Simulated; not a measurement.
# V2Be2Li2O8, BLYP: a self-consistent calculation at fixed positions

Program: an electronic-structure code (development build), plane waves with its own PAW datasets. The cell is a known structure type with other elements put in, at an estimated volume. It was generated, and needn't be a real material.

## Input

Lengths are in Å, energies in eV and positions fractional. Keys for the starting density, mixing and convergence are left out.

```yaml
crystal:
  lattice:
    - [0.0, 5.69466815, 0.0]
    - [5.53980406, 0.0, 0.0]
    - [2.76990203, 2.84733408, -4.28815405]
  atoms:
    - { symbol: V, position: [0.625, 0.375, 0.25] }
    - { symbol: V, position: [0.375, 0.625, 0.75] }
    - { symbol: Be, position: [0.0, 0.0, 0.0] }
    - { symbol: Be, position: [0.5, 0.0, 0.0] }
    - { symbol: Li, position: [0.0, 0.0, 0.5] }
    - { symbol: Li, position: [0.0, 0.5, 0.5] }
    - { symbol: O, position: [0.25, 0.25, 0.5] }
    - { symbol: O, position: [0.75, 0.25, 0.5] }
    - { symbol: O, position: [0.75, 0.75, 0.5] }
    - { symbol: O, position: [0.25, 0.75, 0.5] }
    - { symbol: O, position: [0.25, 0.25, 0.0] }
    - { symbol: O, position: [0.25, 0.75, 0.0] }
    - { symbol: O, position: [0.75, 0.25, 0.0] }
    - { symbol: O, position: [0.75, 0.75, 0.0] }
kpoints:
  mp_grid: { grid: [4, 4, 4], shift: [0.0, 0.0, 0.5] }
magnetization:
  spin_polarized: false
scf:
  occupations: { method: fermi_dirac }
hamiltonian:
  pseudopotentials: { kind: paw }
  xc: blyp
basis:
  ecutwfc: 420
```

## Result

- Free energy: -11001.2309 eV per cell, -785.8022 eV per atom (its zero depends on the PAW datasets)
- Energy extrapolated to zero smearing: -11001.2309 eV per cell
- Valence electrons: 84
- k-points at the start of the run: 17
- Spin: not polarised

Electrons near each atom are the smooth valence density's integral over a sphere (radii in Å: V 1.40, Be 1.31, Li 1.40, O 0.95). The spheres may overlap, only waves up to 11 Å⁻¹ are summed, and the values aren't ionic charges.

| Atom | Electrons |
|---|---|
| V 1 | 14.07 |
| V 2 | 14.07 |
| Be 3 | 1.77 |
| Be 4 | 1.77 |
| Li 5 | 3.73 |
| Li 6 | 3.73 |
| O 7 | 5.68 |
| O 8 | 5.68 |
| O 9 | 5.68 |
| O 10 | 5.68 |
| O 11 | 5.73 |
| O 12 | 5.73 |
| O 13 | 5.73 |
| O 14 | 5.73 |

Long-wave Fourier components of the smooth valence density, as its integral over the cell times exp(-iG·r), in electrons:

| h k l | d, Å | Re | Im |
|---|---|---|---|
| 1 0 0 | 4.744 | -9.98 | 0.00 |
| 1 0 1 | 4.744 | 9.98 | 0.00 |
| 0 1 0 | 4.653 | -12.6 | 0.00 |
| 0 1 1 | 4.653 | -12.6 | 0.00 |
| 0 0 1 | 4.288 | -2.89 | 0.00 |
| 1 1 0 | 2.913 | 15.9 | 0.00 |
| 1 1 2 | 2.913 | -15.9 | 0.00 |
| 1 -1 1 | 2.913 | -15.9 | 0.00 |
| 1 -1 -1 | 2.913 | 15.9 | 0.00 |
| 2 0 1 | 2.847 | -18.7 | 0.00 |
| 0 2 1 | 2.770 | 12.2 | 0.00 |
| 1 0 -1 | 2.555 | -13.7 | 0.00 |
| 1 0 2 | 2.555 | 13.7 | 0.00 |
| 0 1 2 | 2.541 | 10.7 | 0.00 |

This state isn't known to be the ground state.
